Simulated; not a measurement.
# Ca4C6Li2H2, PBE: a self-consistent calculation at fixed positions

Program: an electronic-structure code (development build), plane waves with its own PAW datasets. The cell is disordered. It was generated, and needn't be a real material.

## Input

Lengths are in Å, energies in eV and positions fractional. Keys for the starting density, mixing and convergence are left out.

```yaml
crystal:
  lattice:
    - [5.867957, 1.648111, -0.457315]
    - [0.217386, 5.419128, -0.213578]
    - [1.558672, -0.531285, 5.831064]
  atoms:
    - { symbol: Ca, position: [0.940994, 0.208233, 0.673298] }
    - { symbol: Ca, position: [0.372664, 0.345425, 0.919944] }
    - { symbol: Ca, position: [0.893167, 0.75602, 0.91379] }
    - { symbol: Ca, position: [0.682604, 0.25318, 0.277038] }
    - { symbol: C, position: [0.261902, 0.927892, 0.826185] }
    - { symbol: C, position: [0.242788, 0.689614, 0.591532] }
    - { symbol: C, position: [0.659199, 0.716427, 0.270319] }
    - { symbol: C, position: [0.47017, 0.917732, 0.101034] }
    - { symbol: C, position: [0.317022, 0.27451, 0.526993] }
    - { symbol: C, position: [0.142835, 0.103069, 0.120347] }
    - { symbol: Li, position: [0.055001, 0.52456, 0.370996] }
    - { symbol: Li, position: [0.596327, 0.676311, 0.624736] }
    - { symbol: H, position: [0.297691, 0.777563, 0.028536] }
    - { symbol: H, position: [0.906395, 0.46134, 0.131127] }
kpoints:
  mp_grid: { grid: [3, 4, 3], shift: [0.0, 0.5, 0.5] }
magnetization:
  spin_polarized: false
scf:
  occupations: { method: fermi_dirac }
  lower_state_search: "off"
hamiltonian:
  pseudopotentials: { kind: paw }
  xc: pbe
basis:
  ecutwfc: 420
```

## Result

- Free energy: -9196.3138 eV per cell, -656.8796 eV per atom (its zero depends on the PAW datasets)
- Energy extrapolated to zero smearing: -9196.2167 eV per cell
- Valence electrons: 72
- k-points at the start of the run: 18
- Spin: not polarised

Electrons near each atom are the smooth valence density's integral over a sphere (radii in Å: Ca 1.40, C 1.06, Li 1.40, H 0.66). The spheres may overlap, only waves up to 11 Å⁻¹ are summed, and the values aren't ionic charges.

| Atom | Electrons |
|---|---|
| Ca 1 | 8.63 |
| Ca 2 | 8.68 |
| Ca 3 | 8.73 |
| Ca 4 | 8.66 |
| C 5 | 3.56 |
| C 6 | 3.37 |
| C 7 | 3.42 |
| C 8 | 3.45 |
| C 9 | 3.33 |
| C 10 | 3.45 |
| Li 11 | 3.04 |
| Li 12 | 3.13 |
| H 13 | 0.63 |
| H 14 | 0.61 |

Long-wave Fourier components of the smooth valence density, as its integral over the cell times exp(-iG·r), in electrons:

| h k l | d, Å | Re | Im |
|---|---|---|---|
| 0 0 1 | 5.899 | 6.94 | 4.17 |
| 1 0 0 | 5.695 | 1.00 | -0.67 |
| 0 1 0 | 5.082 | -0.29 | -6.71 |
| 1 1 0 | 4.639 | -0.29 | 0.69 |
| 1 0 1 | 4.575 | 7.14 | 5.77 |
| 0 1 -1 | 4.228 | 6.97 | 4.39 |
| 1 0 -1 | 3.743 | -9.66 | -9.03 |
| 1 1 1 | 3.654 | -6.78 | 6.63 |
| 1 1 -1 | 3.640 | -5.79 | 4.19 |
| 0 1 1 | 3.559 | 1.68 | 4.87 |
| 1 -1 0 | 3.285 | 3.74 | -2.14 |
| 1 -1 1 | 3.193 | 4.33 | -0.73 |
| 0 0 2 | 2.950 | -2.04 | 1.40 |
| 2 1 0 | 2.938 | 2.23 | -0.76 |

This state isn't known to be the ground state.
